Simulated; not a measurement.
# Li2F2, a composed functional: a self-consistent calculation at fixed positions

Program: an electronic-structure code (development build), plane waves with its own PAW datasets. The cell is strained, with displaced atoms. It was generated, and needn't be a real material.

## Input

Lengths are in Å, energies in eV and positions fractional. Keys for the starting density, mixing and convergence are left out.

```yaml
crystal:
  lattice:
    - [-1.973386, -0.024956, 2.034481]
    - [1.96508, 0.038367, 2.026176]
    - [0.063324, 3.99528, 0.013411]
  atoms:
    - { symbol: Li, position: [0.021303, 0.062648, 0.003829] }
    - { symbol: Li, position: [0.505543, 0.548106, 0.463644] }
    - { symbol: F, position: [0.945413, 0.96757, 0.488576] }
    - { symbol: F, position: [0.418789, 0.379255, 0.030494] }
kpoints:
  mp_grid: { grid: [5, 5, 3], shift: [0, 0, 0] }
magnetization:
  spin_polarized: false
scf:
  occupations: { method: fermi_dirac }
hamiltonian:
  pseudopotentials: { kind: paw }
  xc: { exchange: pbe, correlation: pbe, exx: { coeff: 0.438 } }
basis:
  ecutwfc: 420
```

## Result

The hybrid ran on the mesh above. Its free energy and density were then corrected to a 6×6×5 mesh, by adding the change that a PBE run showed between the two meshes.

- Free energy: -2031.8739 eV per cell, -507.9685 eV per atom (its zero depends on the PAW datasets)
- Valence electrons: 20
- k-points at the start of the run: 38
- Spin: not polarised

Electrons near each atom are the smooth valence density's integral over a sphere (radii in Å: Li 1.40, F 0.96). The spheres may overlap, only waves up to 11 Å⁻¹ are summed, and the values aren't ionic charges.

| Atom | Electrons |
|---|---|
| Li 1 | 5.64 |
| Li 2 | 4.22 |
| F 3 | 6.83 |
| F 4 | 6.88 |

Long-wave Fourier components of the smooth valence density, as its integral over the cell times exp(-iG·r), in electrons:

| h k l | d, Å | Re | Im |
|---|---|---|---|
| 0 0 1 | 3.994 | -0.04 | -2.20 |
| 1 0 0 | 2.833 | 0.35 | -1.02 |
| 0 1 0 | 2.821 | 1.32 | -2.81 |
| 0 1 1 | 2.334 | -5.37 | -4.65 |
| 1 0 -1 | 2.331 | -4.91 | -4.96 |
| 1 0 1 | 2.291 | -5.44 | -3.29 |
| 0 1 -1 | 2.275 | -4.32 | -5.83 |
| 1 1 0 | 2.030 | 7.46 | 4.82 |
| 0 0 2 | 1.997 | 10.6 | -0.34 |
| 1 -1 0 | 1.968 | 10.7 | 0.36 |
| 1 1 1 | 1.815 | -1.43 | 0.49 |
| 1 1 -1 | 1.805 | -2.74 | 2.00 |
| 1 -1 -1 | 1.788 | -0.02 | -0.08 |
| 1 -1 1 | 1.744 | -0.09 | -2.51 |

This state isn't known to be the ground state.
